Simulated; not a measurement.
# Zn2Pd4, a composed functional: a self-consistent calculation at fixed positions

Program: an electronic-structure code (development build), plane waves with its own PAW datasets. The cell is a known structure type with other elements put in, at an estimated volume. It was generated, and needn't be a real material.

## Input

Lengths are in Å, energies in eV and positions fractional. Keys for the starting density, mixing and convergence are left out.

```yaml
crystal:
  lattice:
    - [0.0, 3.475798, 3.475798]
    - [3.475798, 0.0, 3.475798]
    - [3.475798, 3.475798, 0.0]
  atoms:
    - { symbol: Zn, position: [0.0, 0.0, 0.0] }
    - { symbol: Zn, position: [0.25, 0.25, 0.25] }
    - { symbol: Pd, position: [0.625, 0.625, 0.625] }
    - { symbol: Pd, position: [0.125, 0.625, 0.625] }
    - { symbol: Pd, position: [0.625, 0.625, 0.125] }
    - { symbol: Pd, position: [0.625, 0.125, 0.625] }
kpoints:
  mp_grid: { grid: [3, 3, 3], shift: [0, 0, 0] }
magnetization:
  spin_polarized: false
scf:
  occupations: { method: fermi_dirac }
hamiltonian:
  pseudopotentials: { kind: paw }
  xc:
    exchange: pbe
    correlation: pbe
    exx: { coeff: 0.333, omega: 0.17 }
basis:
  ecutwfc: 420
```

## Result

The hybrid ran on the mesh above. Its free energy and density were then corrected to a 5×5×5 mesh, by adding the change that a PBE run showed between the two meshes.

- Free energy: -34542.2126 eV per cell, -5757.0354 eV per atom (its zero depends on the PAW datasets)
- Valence electrons: 96
- k-points at the start of the run: 4
- Spin: not polarised

Electrons near each atom are the smooth valence density's integral over a sphere (radii in Å: Zn 1.40, Pd 1.40). The spheres may overlap, only waves up to 11 Å⁻¹ are summed, and the values aren't ionic charges.

| Atom | Electrons |
|---|---|
| Zn 1 | 11.11 |
| Zn 2 | 11.11 |
| Pd 3 | 17.82 |
| Pd 4 | 17.82 |
| Pd 5 | 17.82 |
| Pd 6 | 17.82 |

Long-wave Fourier components of the smooth valence density, as its integral over the cell times exp(-iG·r), in electrons:

| h k l | d, Å | Re | Im |
|---|---|---|---|
| 0 0 1 | 4.013 | -10.2 | 10.2 |
| 0 1 0 | 4.013 | -10.2 | 10.2 |
| 1 0 0 | 4.013 | -10.2 | 10.2 |
| 1 1 1 | 4.013 | -10.2 | -10.2 |
| 0 1 -1 | 2.458 | 14.9 | 0.00 |
| 1 0 -1 | 2.458 | 14.9 | 0.00 |
| 1 1 2 | 2.458 | 14.9 | 0.00 |
| 1 2 1 | 2.458 | 14.9 | 0.00 |
| 1 -1 0 | 2.458 | 14.9 | 0.00 |
| 2 1 1 | 2.458 | 14.9 | 0.00 |
| 0 1 2 | 2.096 | 17.9 | 17.9 |
| 0 2 1 | 2.096 | 17.9 | 17.9 |
| 1 0 2 | 2.096 | 17.9 | 17.9 |
| 1 1 -1 | 2.096 | 17.9 | -17.9 |

This state isn't known to be the ground state.
